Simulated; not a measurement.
# Cu2O4Ag2, a composed functional: a self-consistent calculation at fixed positions

Program: an electronic-structure code (development build), plane waves with its own PAW datasets. The cell is strained, with displaced atoms. It was generated, and needn't be a real material.

## Input

Lengths are in Å, energies in eV and positions fractional. Keys for the starting density, mixing and convergence are left out.

```yaml
crystal:
  lattice:
    - [1.449679, 2.512778, -0.036858]
    - [-1.459472, 2.518432, 0.045975]
    - [-0.337847, 0.021469, 12.398937]
  atoms:
    - { symbol: Cu, position: [0.957477, 0.069835, 0.005277] }
    - { symbol: Cu, position: [0.96147, 0.076677, 0.515071] }
    - { symbol: O, position: [0.339729, 0.372834, 0.08518] }
    - { symbol: O, position: [0.653408, 0.674523, 0.577206] }
    - { symbol: O, position: [0.348115, 0.26832, 0.407052] }
    - { symbol: O, position: [0.839487, 0.543493, 0.920771] }
    - { symbol: Ag, position: [0.375195, 0.322443, 0.257915] }
    - { symbol: Ag, position: [0.725502, 0.671356, 0.747818] }
kpoints:
  mp_grid: { grid: [7, 7, 2], shift: [0.0, 0.0, 0.5] }
magnetization:
  spin_polarized: false
scf:
  occupations: { method: fermi_dirac, width: 0.0173 }
  lower_state_search: "off"
hamiltonian:
  pseudopotentials: { kind: paw }
  xc: { exchange: { rpbe: 0.2, pbe: 0.8 }, correlation: pbe }
basis:
  ecutwfc: 420
```

## Result

- Free energy: -30697.6925 eV per cell, -3837.2116 eV per atom (its zero depends on the PAW datasets)
- Energy extrapolated to zero smearing: -30697.6882 eV per cell
- Valence electrons: 100
- k-points at the start of the run: 49
- Spin: not polarised

Electrons near each atom are the smooth valence density's integral over a sphere (radii in Å: Cu 1.40, O 0.95, Ag 1.40). The spheres may overlap, only waves up to 11 Å⁻¹ are summed, and the values aren't ionic charges.

| Atom | Electrons |
|---|---|
| Cu 1 | 20.21 |
| Cu 2 | 19.77 |
| O 3 | 5.64 |
| O 4 | 5.76 |
| O 5 | 5.65 |
| O 6 | 5.78 |
| Ag 7 | 18.38 |
| Ag 8 | 18.11 |

Long-wave Fourier components of the smooth valence density, as the integral over the cell of the density times exp(-iG·r), in electrons:

| h k l | d, Å | Re | Im |
|---|---|---|---|
| 0 0 1 | 12.384 | -0.98 | 0.47 |
| 0 0 2 | 6.192 | 12.0 | -2.88 |
| 0 0 3 | 4.128 | 3.96 | 2.75 |
| 0 0 4 | 3.096 | 44.5 | -9.72 |
| 0 1 0 | 2.520 | 5.07 | -14.0 |
| 1 1 0 | 2.516 | 5.17 | -1.41 |
| 1 0 0 | 2.512 | 11.7 | 9.73 |
| 0 1 1 | 2.494 | -27.3 | -1.20 |
| 1 0 -1 | 2.485 | 28.8 | -8.52 |
| 0 0 5 | 2.477 | -1.98 | 6.42 |
| 1 1 1 | 2.467 | 24.0 | -2.23 |
| 1 1 -1 | 2.464 | -21.6 | 6.69 |
| 0 1 -1 | 2.446 | 20.9 | 0.16 |
| 1 0 1 | 2.440 | -20.2 | 9.14 |

This state isn't known to be the ground state.
